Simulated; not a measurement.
# Pd2Se4La2, a composed functional: a self-consistent calculation at fixed positions

Program: an electronic-structure code (development build), plane waves with its own PAW datasets. The cell is a known structure type with other elements put in, at an estimated volume. It was generated, and needn't be a real material.

## Input

Lengths are in Å, energies in eV and positions fractional. Keys for the starting density, mixing and convergence are left out.

```yaml
crystal:
  lattice:
    - [7.48744004, 0.0, 0.0]
    - [0.0, 7.48744004, 0.0]
    - [0.0, 0.0, 3.56428988]
  atoms:
    - { symbol: Pd, position: [0.5, 0.0, 0.0] }
    - { symbol: Pd, position: [0.0, 0.5, 0.0] }
    - { symbol: Se, position: [0.347, 0.1528, 0.5] }
    - { symbol: Se, position: [0.8472, 0.347, 0.5] }
    - { symbol: Se, position: [0.653, 0.8472, 0.5] }
    - { symbol: Se, position: [0.1528, 0.653, 0.5] }
    - { symbol: La, position: [0.0, 0.0, 0.0] }
    - { symbol: La, position: [0.5, 0.5, 0.0] }
kpoints:
  mp_grid: { grid: [3, 3, 5], shift: [0.5, 0.5, 0.0] }
magnetization:
  spin_polarized: false
scf:
  occupations: { method: fermi_dirac }
  lower_state_search: "off"
hamiltonian:
  pseudopotentials: { kind: paw }
  xc: { exchange: r2scan, correlation: pbe }
basis:
  ecutwfc: 500
```

## Result

- Free energy: -48419.1634 eV per cell, -6052.3954 eV per atom (its zero depends on the PAW datasets)
- Energy extrapolated to zero smearing: -48419.1077 eV per cell
- Valence electrons: 122
- k-points at the start of the run: 9
- Spin: not polarised

Electrons near each atom are the smooth valence density's integral over a sphere (radii in Å: Pd 1.40, Se 1.40, La 1.40). The spheres may overlap, only waves up to 11 Å⁻¹ are summed, and the values aren't ionic charges.

| Atom | Electrons |
|---|---|
| Pd 1 | 17.55 |
| Pd 2 | 17.55 |
| Se 3 | 15.24 |
| Se 4 | 15.24 |
| Se 5 | 15.24 |
| Se 6 | 15.24 |
| La 7 | 8.07 |
| La 8 | 8.07 |

Long-wave Fourier components of the smooth valence density, as its integral over the cell times exp(-iG·r), in electrons:

| h k l | d, Å | Re | Im |
|---|---|---|---|
| 0 1 0 | 7.487 | 0.03 | 0.00 |
| 1 0 0 | 7.487 | 0.03 | 0.00 |
| 1 1 0 | 5.294 | -34.4 | 0.00 |
| 1 -1 0 | 5.294 | -34.4 | 0.00 |
| 0 2 0 | 3.744 | 20.7 | 0.00 |
| 2 0 0 | 3.744 | 20.7 | 0.00 |
| 0 0 1 | 3.564 | -12.2 | 0.00 |
| 1 2 0 | 3.349 | -35.8 | 0.00 |
| 1 -2 0 | 3.349 | 35.7 | 0.00 |
| 2 1 0 | 3.349 | 35.7 | 0.00 |
| 2 -1 0 | 3.349 | -35.8 | 0.00 |
| 0 1 1 | 3.218 | -0.02 | 0.00 |
| 0 1 -1 | 3.218 | -0.02 | 0.00 |
| 1 0 1 | 3.218 | -0.02 | 0.00 |

This state isn't known to be the ground state.
